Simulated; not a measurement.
# Ta2As4, a composed functional: a self-consistent calculation at fixed positions

Program: an electronic-structure code (development build), plane waves with its own PAW datasets. The cell is a known structure type with other elements put in, at an estimated volume. It was generated, and needn't be a real material.

## Input

Lengths are in Å, energies in eV and positions fractional. Keys for the starting density, mixing and convergence are left out.

```yaml
crystal:
  lattice:
    - [0.0, 3.353784, 0.0]
    - [4.607388, -1.676892, 0.0]
    - [-0.762803, 1.676892, -6.836974]
  atoms:
    - { symbol: Ta, position: [0.8452, 0.3922, 0.7018] }
    - { symbol: Ta, position: [0.1548, 0.6078, 0.2982] }
    - { symbol: As, position: [0.1665, 0.2568, 0.9688] }
    - { symbol: As, position: [0.8785, 0.7432, 0.0312] }
    - { symbol: As, position: [0.5933, 0.8021, 0.6067] }
    - { symbol: As, position: [0.3979, 0.1979, 0.3933] }
kpoints:
  mp_grid: { grid: [6, 4, 3], shift: [0.0, 0.5, 0.0] }
magnetization:
  spin_polarized: false
scf:
  occupations: { method: cold, width: 0.0112 }
  lower_state_search: "off"
hamiltonian:
  pseudopotentials: { kind: paw }
  xc: { exchange: r2scan, correlation: pbesol }
basis:
  ecutwfc: 500
```

## Result

- Free energy: -39397.0584 eV per cell, -6566.1764 eV per atom (its zero depends on the PAW datasets)
- Energy extrapolated to zero smearing: -39397.0584 eV per cell
- Valence electrons: 86
- k-points at the start of the run: 36
- Spin: not polarised

Electrons near each atom are the smooth valence density's integral over a sphere (radii in Å: Ta 1.40, As 1.40). The spheres may overlap, only waves up to 11 Å⁻¹ are summed, and the values aren't ionic charges.

| Atom | Electrons |
|---|---|
| Ta 1 | 11.31 |
| Ta 2 | 11.31 |
| As 3 | 14.39 |
| As 4 | 14.39 |
| As 5 | 14.35 |
| As 6 | 14.35 |

Long-wave Fourier components of the smooth valence density, as its integral over the cell times exp(-iG·r), in electrons:

| h k l | d, Å | Re | Im |
|---|---|---|---|
| 0 0 1 | 6.837 | -1.28 | 0.00 |
| 0 1 0 | 4.579 | -7.82 | 0.00 |
| 0 1 -1 | 4.016 | -3.96 | 0.00 |
| 0 1 1 | 3.623 | -2.22 | 0.00 |
| 0 0 2 | 3.418 | 12.7 | 0.00 |
| 1 0 0 | 3.095 | 3.39 | -2.25 |
| 1 -1 1 | 3.095 | 3.39 | -2.25 |
| 1 0 1 | 3.044 | 8.22 | -2.01 |
| 1 -1 0 | 3.044 | 8.22 | -2.01 |
| 0 1 -2 | 2.898 | -12.6 | 0.00 |
| 1 0 -1 | 2.638 | 33.6 | -0.65 |
| 1 -1 2 | 2.638 | 33.6 | -0.65 |
| 0 1 2 | 2.604 | 27.5 | 0.00 |
| 1 0 2 | 2.546 | 22.1 | -2.02 |

This state isn't known to be the ground state.
